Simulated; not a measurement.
# Zr2Ga2Ni4SbMgCu, a composed functional: a self-consistent calculation at fixed positions

Program: an electronic-structure code (development build), plane waves with its own PAW datasets. The cell is a stack of two films. It was generated, and needn't be a real material.

## Input

Lengths are in Å, energies in eV and positions fractional. Keys for the starting density, mixing and convergence are left out.

```yaml
crystal:
  lattice:
    - [4.436765, -0.009419, -0.024171]
    - [-2.210225, -3.904577, -0.012427]
    - [-0.064908, 0.076008, 11.857428]
  atoms:
    - { symbol: Zr, position: [0.855818, 0.431108, 0.100825] }
    - { symbol: Zr, position: [0.160744, 0.068224, 0.413956] }
    - { symbol: Ga, position: [0.566709, 0.804563, 0.246651] }
    - { symbol: Ga, position: [0.844301, 0.43285, 0.5569] }
    - { symbol: Ni, position: [0.562073, 0.75619, 0.058916] }
    - { symbol: Ni, position: [0.848141, 0.368345, 0.343266] }
    - { symbol: Ni, position: [0.153395, 0.0844, 0.174388] }
    - { symbol: Ni, position: [0.591704, 0.779988, 0.483981] }
    - { symbol: Sb, position: [0.710921, 0.375416, 0.836557] }
    - { symbol: Mg, position: [0.073275, 0.058517, 0.689638] }
    - { symbol: Cu, position: [0.0445, 0.048079, 0.919152] }
kpoints:
  mp_grid: { grid: [5, 5, 2], shift: [0.5, 0.5, 0.0] }
magnetization:
  spin_polarized: false
scf:
  occupations: { method: fermi_dirac }
  lower_state_search: "off"
hamiltonian:
  pseudopotentials: { kind: paw }
  xc: { exchange: r2scan, correlation: pbe }
basis:
  ecutwfc: 500
```

## Result

- Free energy: -54404.0859 eV per cell, -4945.8260 eV per atom (its zero depends on the PAW datasets)
- Energy extrapolated to zero smearing: -54403.9753 eV per cell
- Valence electrons: 166
- k-points at the start of the run: 26
- Spin: not polarised

Electrons near each atom are the smooth valence density's integral over a sphere (radii in Å: Zr 1.40, Ga 1.40, Ni 1.38, Sb 1.40, Mg 1.40, Cu 1.40). The spheres may overlap, only waves up to 11 Å⁻¹ are summed, and the values aren't ionic charges.

| Atom | Electrons |
|---|---|
| Zr 1 | 10.03 |
| Zr 2 | 10.06 |
| Ga 3 | 12.23 |
| Ga 4 | 12.03 |
| Ni 5 | 17.80 |
| Ni 6 | 17.68 |
| Ni 7 | 17.62 |
| Ni 8 | 17.65 |
| Sb 9 | 13.08 |
| Mg 10 | 8.77 |
| Cu 11 | 18.40 |

Long-wave Fourier components of the smooth valence density, as its integral over the cell times exp(-iG·r), in electrons:

| h k l | d, Å | Re | Im |
|---|---|---|---|
| 0 0 1 | 11.856 | 5.21 | -29.0 |
| 0 0 2 | 5.928 | 14.0 | 5.33 |
| 0 0 3 | 3.952 | -18.6 | -0.82 |
| 0 1 0 | 3.909 | 15.5 | -4.78 |
| 1 0 0 | 3.865 | 15.6 | 28.6 |
| 1 -1 0 | 3.852 | 19.7 | 7.76 |
| 0 1 -1 | 3.727 | 3.94 | 1.19 |
| 0 1 1 | 3.699 | 23.4 | -2.68 |
| 1 0 -1 | 3.692 | 2.73 | -20.1 |
| 1 -1 -1 | 3.667 | 4.15 | -5.64 |
| 1 -1 1 | 3.660 | 34.7 | 4.43 |
| 1 0 1 | 3.658 | 3.23 | -0.78 |
| 0 1 -2 | 3.283 | -19.5 | 21.8 |
| 1 0 -2 | 3.261 | 0.19 | 1.43 |

This state isn't known to be the ground state.
